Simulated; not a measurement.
# BiSe2, PBE: a self-consistent calculation at fixed positions

Program: an electronic-structure code (development build), plane waves with its own PAW datasets. The cell is a crystal's, with a point defect. It was generated, and needn't be a real material.

## Input

Lengths are in Å, energies in eV and positions fractional. Keys for the starting density, mixing and convergence are left out.

```yaml
crystal:
  lattice:
    - [1.162028, -3.873131, 0.039742]
    - [0.007519, 2.161063, -3.687688]
    - [5.583265, 3.916027, -0.028262]
  atoms:
    - { symbol: Bi, position: [0.542191, 0.533864, 0.497738] }
    - { symbol: Se, position: [0.262243, 0.771084, 0.772451] }
    - { symbol: Se, position: [0.758601, 0.250772, 0.227818] }
kpoints:
  mp_grid: { grid: [5, 5, 3], shift: [0.5, 0.0, 0.0] }
magnetization:
  spin_polarized: false
scf:
  occupations: { method: fermi_dirac }
  lower_state_search: "off"
hamiltonian:
  pseudopotentials: { kind: paw }
  xc: pbe
basis:
  ecutwfc: 420
```

## Result

- Free energy: -23335.0103 eV per cell, -7778.3368 eV per atom (its zero depends on the PAW datasets)
- Energy extrapolated to zero smearing: -23334.9655 eV per cell
- Valence electrons: 47
- k-points at the start of the run: 38
- Spin: not polarised

Electrons near each atom are the smooth valence density's integral over a sphere (radii in Å: Bi 1.40, Se 1.40). The spheres may overlap, only waves up to 11 Å⁻¹ are summed, and the values aren't ionic charges.

| Atom | Electrons |
|---|---|
| Bi 1 | 12.61 |
| Se 2 | 14.80 |
| Se 3 | 14.79 |

Long-wave Fourier components of the smooth valence density, as its integral over the cell times exp(-iG·r), in electrons:

| h k l | d, Å | Re | Im |
|---|---|---|---|
| 0 0 1 | 6.379 | -8.50 | -0.17 |
| 0 1 0 | 3.667 | -7.62 | 1.85 |
| 1 -1 -1 | 3.526 | -13.6 | 0.58 |
| 1 0 0 | 3.446 | -8.86 | 2.32 |
| 0 1 1 | 3.442 | -14.3 | -0.16 |
| 1 -1 0 | 3.354 | -14.4 | -0.53 |
| 1 0 -1 | 3.329 | -14.5 | -0.91 |
| 0 0 2 | 3.189 | -13.3 | 0.28 |
| 0 1 -1 | 2.968 | 29.0 | -3.20 |
| 1 -1 -2 | 2.874 | 27.4 | -0.51 |
| 1 0 1 | 2.803 | 27.5 | -3.16 |
| 0 1 2 | 2.639 | -13.2 | 1.69 |
| 1 0 -2 | 2.622 | -11.6 | 2.26 |
| 1 -1 1 | 2.612 | -8.29 | 0.25 |

This state isn't known to be the ground state.
